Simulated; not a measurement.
# Cd2O2Cl2H2, r2SCAN with spin-orbit coupling: a self-consistent calculation at fixed positions

Program: an electronic-structure code (development build), plane waves with its own PAW datasets. The cell is strained, with displaced atoms. It was generated, and needn't be a real material.

## Input

Lengths are in Å, energies in eV and positions fractional. Keys for the starting density, mixing and convergence are left out.

```yaml
crystal:
  lattice:
    - [3.749869, 0.026376, -0.001947]
    - [-1.852092, 3.036695, 0.006686]
    - [-0.005436, 0.018413, 10.133197]
  atoms:
    - { symbol: Cd, position: [0.333917, 0.669724, 0.008763] }
    - { symbol: Cd, position: [0.666968, 0.335387, 0.508366] }
    - { symbol: O, position: [0.999711, 0.99905, 0.090126] }
    - { symbol: O, position: [0.997358, 0.99415, 0.58984] }
    - { symbol: Cl, position: [0.333708, 0.671635, 0.341633] }
    - { symbol: Cl, position: [0.66615, 0.338833, 0.842883] }
    - { symbol: H, position: [0.99678, 0.002198, 0.180719] }
    - { symbol: H, position: [0.000871, 0.99579, 0.679513] }
kpoints:
  mp_grid: { grid: [6, 6, 2], shift: [0.5, 0.0, 0.0] }
magnetization:
  noncollinear: true
  spin_orbit: true
scf:
  occupations: { method: methfessel_paxton, width: 0.2759 }
hamiltonian:
  pseudopotentials: { kind: paw_fr }
  xc: r2scan
basis:
  ecutwfc: 500
```

## Result

- Free energy: -19860.3573 eV per cell, -2482.5447 eV per atom (its zero depends on the PAW datasets)
- Energy extrapolated to zero smearing: -19860.3573 eV per cell
- Valence electrons: 68
- k-points at the start of the run: 36
- Spin: spinor wavefunctions, with every site's spin moment under 0.01 μB

Electrons near each atom are the smooth valence density's integral over a sphere (radii in Å: Cd 1.40, O 0.95, Cl 1.28, H 0.66). The spheres may overlap, only waves up to 11 Å⁻¹ are summed, and the values aren't ionic charges.

| Atom | Electrons |
|---|---|
| Cd 1 | 18.65 |
| Cd 2 | 18.65 |
| O 3 | 5.91 |
| O 4 | 5.92 |
| Cl 5 | 6.26 |
| Cl 6 | 6.27 |
| H 7 | 1.19 |
| H 8 | 1.22 |

Long-wave Fourier components of the smooth valence density, as its integral over the cell times exp(-iG·r), in electrons:

| h k l | d, Å | Re | Im |
|---|---|---|---|
| 0 0 1 | 10.133 | 0.03 | -0.09 |
| 0 0 2 | 5.067 | 33.1 | -4.57 |
| 0 0 3 | 3.378 | -0.02 | 0.00 |
| 1 0 0 | 3.215 | -7.43 | 0.13 |
| 1 -1 0 | 3.174 | -7.32 | -0.42 |
| 1 0 1 | 3.066 | -6.63 | -20.1 |
| 1 0 -1 | 3.064 | 6.45 | -20.2 |
| 0 1 0 | 3.050 | -6.95 | 0.54 |
| 1 -1 -1 | 3.031 | -6.72 | 19.8 |
| 1 -1 1 | 3.026 | 6.28 | 20.2 |
| 0 1 1 | 2.923 | 6.28 | 19.4 |
| 0 1 -1 | 2.917 | -5.78 | 19.7 |
| 1 0 2 | 2.716 | -8.25 | -9.75 |
| 1 0 -2 | 2.713 | -8.27 | 9.96 |

This state isn't known to be the ground state.
